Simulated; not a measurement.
# Se2MoAg, PBE: a self-consistent calculation at fixed positions

Program: an electronic-structure code (development build), plane waves with its own PAW datasets. The cell is a known structure type with other elements put in, at an estimated volume. It was generated, and needn't be a real material.

## Input

Lengths are in Å, energies in eV and positions fractional. Keys for the starting density, mixing and convergence are left out.

```yaml
crystal:
  lattice:
    - [3.72263572, 0.0, 0.0]
    - [-1.86131786, 3.22389713, 0.0]
    - [-1.86131786, 1.07463271, 7.13395563]
  atoms:
    - { symbol: Se, position: [0.14, 0.86, 0.42] }
    - { symbol: Mo, position: [0.73, 0.27, 0.19] }
    - { symbol: Ag, position: [0.27, 0.73, 0.81] }
    - { symbol: Se, position: [0.0, 0.0, 0.0] }
kpoints:
  mp_grid: { grid: [6, 6, 3], shift: [0.0, 0.0, 0.5] }
magnetization:
  spin_polarized: false
scf:
  occupations: { method: fermi_dirac, width: 0.0149 }
  lower_state_search: "off"
hamiltonian:
  pseudopotentials: { kind: paw }
  xc: pbe
basis:
  ecutwfc: 420
```

## Result

- Free energy: -23484.1527 eV per cell, -5871.0382 eV per atom (its zero depends on the PAW datasets)
- Energy extrapolated to zero smearing: -23484.1512 eV per cell
- Valence electrons: 65
- k-points at the start of the run: 34
- Spin: not polarised

Electrons near each atom are the smooth valence density's integral over a sphere (radii in Å: Se 1.40, Mo 1.40, Ag 1.40). The spheres may overlap, only waves up to 11 Å⁻¹ are summed, and the values aren't ionic charges.

| Atom | Electrons |
|---|---|
| Se 1 | 14.98 |
| Mo 2 | 12.57 |
| Ag 3 | 18.08 |
| Se 4 | 15.46 |

Long-wave Fourier components of the smooth valence density, as its integral over the cell times exp(-iG·r), in electrons:

| h k l | d, Å | Re | Im |
|---|---|---|---|
| 0 0 1 | 7.134 | 12.8 | -2.40 |
| 0 0 2 | 3.567 | 1.61 | 13.6 |
| 0 1 0 | 3.188 | 15.8 | 13.6 |
| 1 0 0 | 3.188 | 15.8 | -13.6 |
| 1 -1 -1 | 3.188 | 15.8 | 13.6 |
| 0 1 1 | 3.087 | -11.2 | -9.61 |
| 1 -1 0 | 3.087 | -11.2 | -9.61 |
| 1 0 -1 | 3.087 | -11.2 | 9.61 |
| 0 1 -1 | 2.761 | 17.3 | -1.44 |
| 1 0 1 | 2.761 | 17.3 | 1.44 |
| 1 -1 -2 | 2.761 | 17.3 | -1.44 |
| 0 1 2 | 2.575 | -3.63 | 5.38 |
| 1 0 -2 | 2.575 | -3.63 | -5.38 |
| 1 -1 1 | 2.575 | -3.63 | 5.38 |

This state isn't known to be the ground state.
